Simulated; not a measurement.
# Li6HK2, PBE: a self-consistent calculation at fixed positions

Program: an electronic-structure code (development build), plane waves with its own PAW datasets. The cell is a known structure type with other elements put in, then strained and with its atoms displaced. It was generated, and needn't be a real material.

## Input

Lengths are in Å, energies in eV and positions fractional. Keys for the starting density, mixing and convergence are left out.

```yaml
crystal:
  lattice:
    - [2.928823, 5.025619, -0.012896]
    - [-2.869356, 4.991287, 0.020725]
    - [-0.026369, 0.003545, 4.571895]
  atoms:
    - { symbol: Li, position: [0.155646, 0.670132, 0.775935] }
    - { symbol: Li, position: [0.156091, 0.165446, 0.767781] }
    - { symbol: Li, position: [0.675351, 0.163313, 0.765207] }
    - { symbol: Li, position: [0.845924, 0.312961, 0.233293] }
    - { symbol: Li, position: [0.318706, 0.831921, 0.238973] }
    - { symbol: Li, position: [0.842438, 0.829305, 0.242317] }
    - { symbol: H, position: [0.98395, 0.00602, 7.0e-05] }
    - { symbol: K, position: [0.331804, 0.346766, 0.305546] }
    - { symbol: K, position: [0.668745, 0.65797, 0.680512] }
kpoints:
  mp_grid: { grid: [4, 4, 4], shift: [0.0, 0.0, 0.5] }
magnetization:
  spin_polarized: false
scf:
  occupations: { method: fermi_dirac }
  lower_state_search: "off"
hamiltonian:
  pseudopotentials: { kind: paw }
  xc: pbe
basis:
  ecutwfc: 420
```

## Result

- Free energy: -4314.1621 eV per cell, -479.3513 eV per atom (its zero depends on the PAW datasets)
- Energy extrapolated to zero smearing: -4314.0928 eV per cell
- Valence electrons: 37
- k-points at the start of the run: 32
- Spin: not polarised

Electrons near each atom are the smooth valence density's integral over a sphere (radii in Å: Li 1.40, H 0.66, K 1.40). The spheres may overlap, only waves up to 11 Å⁻¹ are summed, and the values aren't ionic charges.

| Atom | Electrons |
|---|---|
| Li 1 | 2.81 |
| Li 2 | 2.79 |
| Li 3 | 2.81 |
| Li 4 | 2.84 |
| Li 5 | 2.78 |
| Li 6 | 2.81 |
| H 7 | 0.66 |
| K 8 | 8.04 |
| K 9 | 8.04 |

Long-wave Fourier components of the smooth valence density, as its integral over the cell times exp(-iG·r), in electrons:

| h k l | d, Å | Re | Im |
|---|---|---|---|
| 1 0 0 | 5.044 | -2.64 | 0.06 |
| 1 1 0 | 5.008 | -2.44 | 0.32 |
| 0 1 0 | 4.992 | -4.14 | 0.03 |
| 0 0 1 | 4.572 | -2.89 | -0.24 |
| 1 0 -1 | 3.403 | 8.83 | -0.47 |
| 0 1 1 | 3.390 | -2.07 | -0.35 |
| 1 1 1 | 3.379 | 8.66 | 0.17 |
| 1 1 -1 | 3.374 | -3.06 | 0.71 |
| 1 0 1 | 3.372 | -2.81 | -0.43 |
| 0 1 -1 | 3.353 | 8.05 | -0.64 |
| 2 1 0 | 2.908 | 7.03 | -0.17 |
| 1 -1 0 | 2.899 | 7.01 | 0.38 |
| 1 2 0 | 2.879 | 6.91 | -0.59 |
| 2 0 0 | 2.522 | -8.20 | 0.08 |

This state isn't known to be the ground state.
